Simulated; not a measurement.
# Rb2F6Ge, r2SCAN: a self-consistent calculation at fixed positions

Program: an electronic-structure code (development build), plane waves with its own PAW datasets. The cell is a slab in vacuum. It was generated, and needn't be a real material.

## Input

Lengths are in Å, energies in eV and positions fractional. Keys for the starting density, mixing and convergence are left out.

```yaml
crystal:
  lattice:
    - [5.751991, 0.0, 0.0]
    - [-2.938628, 4.849503, 0.0]
    - [0.0, 0.0, 13.606207]
  atoms:
    - { symbol: Rb, position: [0.316795, 0.648162, 0.073888] }
    - { symbol: Rb, position: [0.618584, 0.328877, 0.305483] }
    - { symbol: F, position: [0.129733, 0.874905, 0.249268] }
    - { symbol: F, position: [0.152834, 0.28528, 0.2536] }
    - { symbol: F, position: [0.685734, 0.831644, 0.237069] }
    - { symbol: F, position: [0.854498, 0.139027, 0.107252] }
    - { symbol: F, position: [0.325816, 0.121314, 0.101088] }
    - { symbol: F, position: [0.831389, 0.692282, 0.089219] }
    - { symbol: Ge, position: [0.019762, 0.994082, 0.194186] }
kpoints:
  mp_grid: { grid: [4, 4, 1], shift: [0.0, 0.5, 0.0] }
magnetization:
  spin_polarized: false
scf:
  occupations: { method: fermi_dirac }
  lower_state_search: "off"
hamiltonian:
  pseudopotentials: { kind: paw }
  xc: r2scan
basis:
  ecutwfc: 500
```

## Result

- Free energy: -15720.0250 eV per cell, -1746.6694 eV per atom (its zero depends on the PAW datasets)
- Energy extrapolated to zero smearing: -15720.0250 eV per cell
- Valence electrons: 74
- k-points at the start of the run: 8
- Spin: not polarised

Electrons near each atom are the smooth valence density's integral over a sphere (radii in Å: Rb 1.40, F 0.96, Ge 1.40). The spheres may overlap, only waves up to 11 Å⁻¹ are summed, and the values aren't ionic charges.

| Atom | Electrons |
|---|---|
| Rb 1 | 7.48 |
| Rb 2 | 7.46 |
| F 3 | 7.30 |
| F 4 | 6.91 |
| F 5 | 6.82 |
| F 6 | 6.73 |
| F 7 | 6.72 |
| F 8 | 6.71 |
| Ge 9 | 17.73 |

Long-wave Fourier components of the smooth valence density, as the integral over the cell of the density times exp(-iG·r), in electrons:

| h k l | d, Å | Re | Im |
|---|---|---|---|
| 0 0 1 | 13.606 | 27.1 | -57.6 |
| 0 0 2 | 6.803 | -24.4 | -29.6 |
| 1 -1 0 | 4.975 | 19.5 | -3.84 |
| 1 0 0 | 4.919 | 13.9 | -1.80 |
| 0 1 0 | 4.849 | 17.5 | 0.43 |
| 1 -1 1 | 4.673 | 1.97 | -15.9 |
| 1 -1 -1 | 4.673 | 9.54 | 20.3 |
| 1 0 1 | 4.626 | 5.17 | -15.1 |
| 1 0 -1 | 4.626 | 7.37 | 10.8 |
| 0 1 1 | 4.568 | 5.77 | -11.8 |
| 0 1 -1 | 4.568 | 8.06 | 21.1 |
| 0 0 3 | 4.535 | -10.0 | 3.11 |
| 1 -1 2 | 4.016 | -11.7 | -7.29 |
| 1 -1 -2 | 4.016 | -17.1 | 12.4 |

This state isn't known to be the ground state.
